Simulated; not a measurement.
# Ce4Pd3Pb2, r2SCAN: a self-consistent calculation at fixed positions

Program: an electronic-structure code (development build), plane waves with its own PAW datasets. The cell is a crystal's, with a point defect. It was generated, and needn't be a real material.

## Input

Lengths are in Å, energies in eV and positions fractional. Keys for the starting density, mixing and convergence are left out.

```yaml
crystal:
  lattice:
    - [7.853532, 0.004273, 0.017951]
    - [0.004273, 7.925658, -0.046344]
    - [0.008774, -0.022651, 3.893624]
  atoms:
    - { symbol: Ce, position: [0.156836, 0.68054, 0.482454] }
    - { symbol: Ce, position: [0.29876, 0.17488, 0.466664] }
    - { symbol: Ce, position: [0.862293, 0.332434, 0.528921] }
    - { symbol: Ce, position: [0.664958, 0.809016, 0.572796] }
    - { symbol: Pd, position: [0.159037, 0.365684, 0.992109] }
    - { symbol: Pd, position: [0.601223, 0.119428, 0.032368] }
    - { symbol: Pd, position: [0.87237, 0.598928, 0.016443] }
    - { symbol: Pb, position: [0.02279, 0.991993, 0.015899] }
    - { symbol: Pb, position: [0.501488, 0.500185, 0.962116] }
kpoints:
  mp_grid: { grid: [3, 3, 5], shift: [0.0, 0.0, 0.5] }
magnetization:
  spin_polarized: false
scf:
  occupations: { method: fermi_dirac, width: 0.1498 }
  lower_state_search: standard
hamiltonian:
  pseudopotentials: { kind: paw }
  xc: r2scan
basis:
  ecutwfc: 500
```

## Result

- Free energy: -71163.1885 eV per cell, -7907.0209 eV per atom (its zero depends on the PAW datasets)
- Energy extrapolated to zero smearing: -71162.3266 eV per cell
- Valence electrons: 130
- k-points at the start of the run: 23
- Spin: not polarised

Electrons near each atom are the smooth valence density's integral over a sphere (radii in Å: Ce 1.40, Pd 1.40, Pb 1.40). The spheres may overlap, only waves up to 11 Å⁻¹ are summed, and the values aren't ionic charges.

| Atom | Electrons |
|---|---|
| Ce 1 | 9.30 |
| Ce 2 | 9.42 |
| Ce 3 | 9.32 |
| Ce 4 | 9.27 |
| Pd 5 | 17.52 |
| Pd 6 | 17.23 |
| Pd 7 | 17.44 |
| Pb 8 | 12.16 |
| Pb 9 | 12.12 |

Long-wave Fourier components of the smooth valence density, as its integral over the cell times exp(-iG·r), in electrons:

| h k l | d, Å | Re | Im |
|---|---|---|---|
| 0 1 0 | 7.925 | -13.6 | -12.9 |
| 1 0 0 | 7.854 | 11.1 | 4.59 |
| 1 1 0 | 5.582 | -21.0 | 10.3 |
| 1 -1 0 | 5.575 | 3.34 | -3.47 |
| 0 2 0 | 3.963 | 6.64 | -12.7 |
| 2 0 0 | 3.927 | 4.53 | -16.5 |
| 0 0 1 | 3.893 | 34.9 | -0.30 |
| 1 2 0 | 3.539 | 13.0 | 14.3 |
| 1 -2 0 | 3.536 | -12.0 | -5.95 |
| 2 1 0 | 3.520 | -2.90 | -13.1 |
| 2 -1 0 | 3.517 | 12.2 | -17.1 |
| 0 1 -1 | 3.511 | -6.25 | -6.33 |
| 1 0 1 | 3.495 | 1.56 | 4.15 |
| 1 0 -1 | 3.482 | 4.99 | 8.09 |

This state isn't known to be the ground state.
